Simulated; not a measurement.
# Rh2Sn4, r2SCAN +U: a self-consistent calculation at fixed positions

Program: an electronic-structure code (development build), plane waves with its own PAW datasets. The cell matches entry 1539290 of the Crystallography Open Database, at 1.024 times its volume per atom.

## Input

Lengths are in Å, energies in eV and positions fractional. Keys for the starting density, mixing and convergence are left out.

```yaml
crystal:
  lattice:
    - [-3.2247941, 3.2247941, 2.84425026]
    - [3.2247941, -3.2247941, 2.84425026]
    - [3.2247941, 3.2247941, -2.84425026]
  atoms:
    - { symbol: Rh, position: [0.25, 0.25, 0.0] }
    - { symbol: Rh, position: [0.75, 0.75, 0.0] }
    - { symbol: Sn, position: [0.66, 0.16, 0.82] }
    - { symbol: Sn, position: [0.16, 0.34, 0.5] }
    - { symbol: Sn, position: [0.34, 0.84, 0.18] }
    - { symbol: Sn, position: [0.84, 0.66, 0.5] }
kpoints:
  mp_grid: { grid: [4, 4, 4], shift: [0.5, 0.5, 0.5] }
magnetization:
  spin_polarized: false
scf:
  occupations: { method: fermi_dirac }
  lower_state_search: "off"
hamiltonian:
  pseudopotentials: { kind: paw }
  xc: r2scan
  hubbard:
    projectors: all-electron-ortho-atomic
    sites: [{ species: Rh, l: d, u: 2.19, j: 0.75 }]
basis:
  ecutwfc: 500
```

## Result

- Free energy: -36985.5365 eV per cell, -6164.2561 eV per atom (its zero depends on the PAW datasets)
- Energy extrapolated to zero smearing: -36985.5068 eV per cell
- Valence electrons: 90
- k-points at the start of the run: 11
- Spin: not polarised

Electrons near each atom are the smooth valence density's integral over a sphere (radii in Å: Rh 1.40, Sn 1.40). The spheres may overlap, only waves up to 11 Å⁻¹ are summed, and the values aren't ionic charges.

| Atom | Electrons |
|---|---|
| Rh 1 | 16.42 |
| Rh 2 | 16.42 |
| Sn 3 | 12.26 |
| Sn 4 | 12.26 |
| Sn 5 | 12.26 |
| Sn 6 | 12.26 |

Eigenvalues of the Hubbard occupation matrices (for one spin):

- Rh 1 4d: 0.84 0.85 0.86 0.86 0.87
- Rh 2 4d: 0.84 0.85 0.86 0.86 0.87

Long-wave Fourier components of the smooth valence density, as its integral over the cell times exp(-iG·r), in electrons:

| h k l | d, Å | Re | Im |
|---|---|---|---|
| 0 0 1 | 4.561 | 15.4 | 0.00 |
| 1 -1 0 | 4.561 | 15.4 | 0.00 |
| 1 -1 1 | 3.225 | 8.23 | 0.00 |
| 1 -1 -1 | 3.225 | 8.23 | 0.00 |
| 1 1 -1 | 2.844 | 10.4 | 0.00 |
| 0 1 1 | 2.572 | 21.5 | 0.00 |
| 0 1 -2 | 2.572 | -21.5 | 0.00 |
| 1 0 1 | 2.572 | -21.5 | 0.00 |
| 1 0 -2 | 2.572 | 21.5 | 0.00 |
| 1 -2 0 | 2.572 | -21.5 | 0.00 |
| 1 -2 1 | 2.572 | 21.5 | 0.00 |
| 2 -1 0 | 2.572 | 21.5 | 0.00 |
| 2 -1 -1 | 2.572 | -21.5 | 0.00 |
| 0 2 -1 | 2.413 | -24.9 | 0.00 |

This state isn't known to be the ground state.
